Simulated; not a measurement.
# Y6P2O8, PBE: a self-consistent calculation at fixed positions

Program: an electronic-structure code (development build), plane waves with its own PAW datasets. The cell is a slab in vacuum. It was generated, and needn't be a real material.

## Input

Lengths are in Å, energies in eV and positions fractional. Keys for the starting density, mixing and convergence are left out.

```yaml
crystal:
  lattice:
    - [9.331859, 0.0, 0.0]
    - [0.227442, -5.876563, 0.0]
    - [0.0, 0.0, 12.305365]
  atoms:
    - { symbol: "Y", position: [0.210536, 0.361182, 0.034666] }
    - { symbol: "Y", position: [0.035699, 0.628965, 0.209059] }
    - { symbol: "Y", position: [0.520596, 0.311581, 0.215645] }
    - { symbol: "Y", position: [0.730362, 0.674924, 0.023752] }
    - { symbol: "Y", position: [0.386805, 0.822411, 0.107037] }
    - { symbol: "Y", position: [0.87659, 0.109505, 0.136123] }
    - { symbol: P, position: [0.679788, 0.827661, 0.29761] }
    - { symbol: P, position: [0.213545, 0.19307, 0.303324] }
    - { symbol: O, position: [0.169189, 0.692421, 0.054582] }
    - { symbol: O, position: [0.0458, 0.329456, 0.274255] }
    - { symbol: O, position: [0.539017, 0.69008, 0.264482] }
    - { symbol: O, position: [0.658682, 0.318833, 0.046794] }
    - { symbol: O, position: [0.682102, 0.08584, 0.338256] }
    - { symbol: O, position: [0.153115, 0.895594, 0.330967] }
    - { symbol: O, position: [0.308499, 0.197946, 0.184162] }
    - { symbol: O, position: [0.82659, 0.817524, 0.208659] }
kpoints:
  mp_grid: { grid: [2, 3, 1], shift: [0.0, 0.0, 0.0] }
magnetization:
  spin_polarized: false
scf:
  occupations: { method: fermi_dirac }
  lower_state_search: "off"
hamiltonian:
  pseudopotentials: { kind: paw }
  xc: pbe
basis:
  ecutwfc: 420
```

## Result

- Free energy: -29146.9046 eV per cell, -1821.6815 eV per atom (its zero depends on the PAW datasets)
- Energy extrapolated to zero smearing: -29146.7193 eV per cell
- Valence electrons: 124
- k-points at the start of the run: 4
- Spin: not polarised

Electrons near each atom are the smooth valence density's integral over a sphere (radii in Å: Y 1.40, P 1.39, O 0.95). The spheres may overlap, only waves up to 11 Å⁻¹ are summed, and the values aren't ionic charges.

| Atom | Electrons |
|---|---|
| Y 1 | 9.16 |
| Y 2 | 9.28 |
| Y 3 | 8.90 |
| Y 4 | 8.84 |
| Y 5 | 8.88 |
| Y 6 | 9.02 |
| P 7 | 6.85 |
| P 8 | 5.54 |
| O 9 | 5.69 |
| O 10 | 5.78 |
| O 11 | 5.78 |
| O 12 | 5.52 |
| O 13 | 5.74 |
| O 14 | 5.51 |
| O 15 | 5.84 |
| O 16 | 5.87 |

Long-wave Fourier components of the smooth valence density, as its integral over the cell times exp(-iG·r), in electrons:

| h k l | d, Å | Re | Im |
|---|---|---|---|
| 0 0 1 | 12.305 | 44.7 | -83.8 |
| 1 0 0 | 9.325 | 0.87 | -0.60 |
| 1 0 1 | 7.432 | -1.36 | -2.95 |
| 1 0 -1 | 7.432 | -0.17 | -0.06 |
| 0 0 2 | 6.153 | -19.8 | -28.4 |
| 0 1 0 | 5.877 | -0.92 | 2.34 |
| 0 1 1 | 5.303 | -11.8 | -2.26 |
| 0 1 -1 | 5.303 | -11.8 | 7.68 |
| 1 0 2 | 5.136 | -4.91 | -0.71 |
| 1 0 -2 | 5.136 | 0.84 | -1.23 |
| 1 1 0 | 5.061 | -6.84 | 8.26 |
| 1 -1 0 | 4.887 | 4.40 | 3.08 |
| 1 1 1 | 4.680 | 5.66 | 6.89 |
| 1 1 -1 | 4.680 | -8.88 | -2.17 |

This state isn't known to be the ground state.
